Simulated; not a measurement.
# YSi2Rh2, r2SCAN +U: a self-consistent calculation at fixed positions

Program: an electronic-structure code (development build), plane waves with its own PAW datasets. The cell is disordered. It was generated, and needn't be a real material.

## Input

Lengths are in Å, energies in eV and positions fractional. Keys for the starting density, mixing and convergence are left out.

```yaml
crystal:
  lattice:
    - [3.54915, -0.396548, 0.483976]
    - [-0.876863, 5.449473, 0.050522]
    - [-0.302461, -0.353369, 4.352941]
  atoms:
    - { symbol: "Y", position: [0.626021, 0.780545, 0.198807] }
    - { symbol: Si, position: [0.549592, 0.47753, 0.658601] }
    - { symbol: Si, position: [0.029982, 0.487667, 0.943085] }
    - { symbol: Rh, position: [0.746783, 0.104629, 0.708646] }
    - { symbol: Rh, position: [0.300526, 0.195653, 0.166719] }
kpoints:
  mp_grid: { grid: [5, 4, 4], shift: [0.0, 0.0, 0.0] }
magnetization:
  spin_polarized: false
scf:
  occupations: { method: tetrahedron }
  lower_state_search: "off"
hamiltonian:
  pseudopotentials: { kind: paw }
  xc: r2scan
  hubbard:
    projectors: all-electron-ortho-atomic
    sites: [{ species: Rh, l: d, u_eff: 3.98 }]
basis:
  ecutwfc: 500
```

## Result

- Free energy: -17963.3402 eV per cell, -3592.6680 eV per atom (its zero depends on the PAW datasets)
- Valence electrons: 53
- k-points at the start of the run: 42
- Spin: not polarised

Electrons near each atom are the smooth valence density's integral over a sphere (radii in Å: Y 1.40, Si 1.40, Rh 1.40). The spheres may overlap, only waves up to 11 Å⁻¹ are summed, and the values aren't ionic charges.

| Atom | Electrons |
|---|---|
| Y 1 | 9.21 |
| Si 2 | 3.94 |
| Si 3 | 4.19 |
| Rh 4 | 16.56 |
| Rh 5 | 16.49 |

Eigenvalues of the Hubbard occupation matrices (for one spin):

- Rh 4 4d: 0.77 0.82 0.87 0.92 0.94
- Rh 5 4d: 0.79 0.84 0.87 0.89 0.92

Long-wave Fourier components of the smooth valence density, as its integral over the cell times exp(-iG·r), in electrons:

| h k l | d, Å | Re | Im |
|---|---|---|---|
| 0 1 0 | 5.320 | 12.7 | -15.1 |
| 0 0 1 | 4.362 | 6.59 | -3.01 |
| 1 0 0 | 3.470 | -8.24 | 5.13 |
| 0 1 -1 | 3.444 | -3.89 | -4.58 |
| 1 -1 0 | 3.330 | 5.16 | 6.55 |
| 0 1 1 | 3.306 | 2.34 | 1.09 |
| 1 0 1 | 2.800 | -16.5 | -1.29 |
| 1 -1 1 | 2.762 | -3.62 | -18.6 |
| 0 2 0 | 2.660 | -7.83 | -13.6 |
| 1 0 -1 | 2.638 | 12.8 | -11.4 |
| 1 1 0 | 2.611 | -7.45 | 4.90 |
| 1 -1 -1 | 2.545 | 13.4 | 10.7 |
| 1 -2 0 | 2.440 | 2.45 | 5.23 |
| 0 2 -1 | 2.314 | -9.15 | -11.4 |

This state isn't known to be the ground state.
